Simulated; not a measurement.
# Au4Sb8, PBE: a self-consistent calculation at fixed positions

Program: an electronic-structure code (development build), plane waves with its own PAW datasets. The cell is a known structure type with other elements put in, at an estimated volume. It was generated, and needn't be a real material.

## Input

Lengths are in Å, energies in eV and positions fractional. Keys for the starting density, mixing and convergence are left out.

```yaml
crystal:
  lattice:
    - [6.550751, 0.0, 0.0]
    - [0.0, 6.550751, 0.0]
    - [0.0, 0.0, 6.550751]
  atoms:
    - { symbol: Au, position: [0.0, 0.0, 0.0] }
    - { symbol: Au, position: [0.5, 0.0, 0.5] }
    - { symbol: Au, position: [0.5, 0.5, 0.0] }
    - { symbol: Au, position: [0.0, 0.5, 0.5] }
    - { symbol: Sb, position: [0.38, 0.38, 0.38] }
    - { symbol: Sb, position: [0.12, 0.62, 0.88] }
    - { symbol: Sb, position: [0.88, 0.12, 0.62] }
    - { symbol: Sb, position: [0.62, 0.88, 0.12] }
    - { symbol: Sb, position: [0.62, 0.62, 0.62] }
    - { symbol: Sb, position: [0.88, 0.38, 0.12] }
    - { symbol: Sb, position: [0.12, 0.88, 0.38] }
    - { symbol: Sb, position: [0.38, 0.12, 0.88] }
kpoints:
  mp_grid: { grid: [3, 3, 3], shift: [0.0, 0.0, 0.0] }
magnetization:
  spin_polarized: false
scf:
  occupations: { method: gaussian, width: 0.1964 }
  lower_state_search: "off"
hamiltonian:
  pseudopotentials: { kind: paw }
  xc: pbe
basis:
  ecutwfc: 420
```

## Result

- Free energy: -104472.9334 eV per cell, -8706.0778 eV per atom (its zero depends on the PAW datasets)
- Energy extrapolated to zero smearing: -104472.8973 eV per cell
- Valence electrons: 196
- k-points at the start of the run: 4
- Spin: not polarised

Electrons near each atom are the smooth valence density's integral over a sphere (radii in Å: Au 1.40, Sb 1.40). The spheres may overlap, only waves up to 11 Å⁻¹ are summed, and the values aren't ionic charges.

| Atom | Electrons |
|---|---|
| Au 1 | 18.05 |
| Au 2 | 18.05 |
| Au 3 | 18.05 |
| Au 4 | 18.05 |
| Sb 5 | 13.19 |
| Sb 6 | 13.19 |
| Sb 7 | 13.19 |
| Sb 8 | 13.19 |
| Sb 9 | 13.19 |
| Sb 10 | 13.19 |
| Sb 11 | 13.19 |
| Sb 12 | 13.19 |

Long-wave Fourier components of the smooth valence density, as its integral over the cell times exp(-iG·r), in electrons:

| h k l | d, Å | Re | Im |
|---|---|---|---|
| 1 1 1 | 3.782 | 23.0 | 0.00 |
| 1 1 -1 | 3.782 | 23.0 | 0.00 |
| 1 -1 1 | 3.782 | 23.0 | 0.00 |
| 1 -1 -1 | 3.782 | 23.0 | 0.00 |
| 0 0 2 | 3.275 | 55.0 | 0.00 |
| 0 2 0 | 3.275 | 55.0 | 0.00 |
| 2 0 0 | 3.275 | 55.0 | 0.00 |
| 0 2 1 | 2.930 | 47.4 | 0.00 |
| 0 2 -1 | 2.930 | -47.4 | 0.00 |
| 1 0 2 | 2.930 | 47.4 | 0.00 |
| 1 0 -2 | 2.930 | -47.4 | 0.00 |
| 2 1 0 | 2.930 | 47.4 | 0.00 |
| 2 -1 0 | 2.930 | -47.4 | 0.00 |
| 1 1 2 | 2.674 | -31.9 | 0.00 |

This state isn't known to be the ground state.
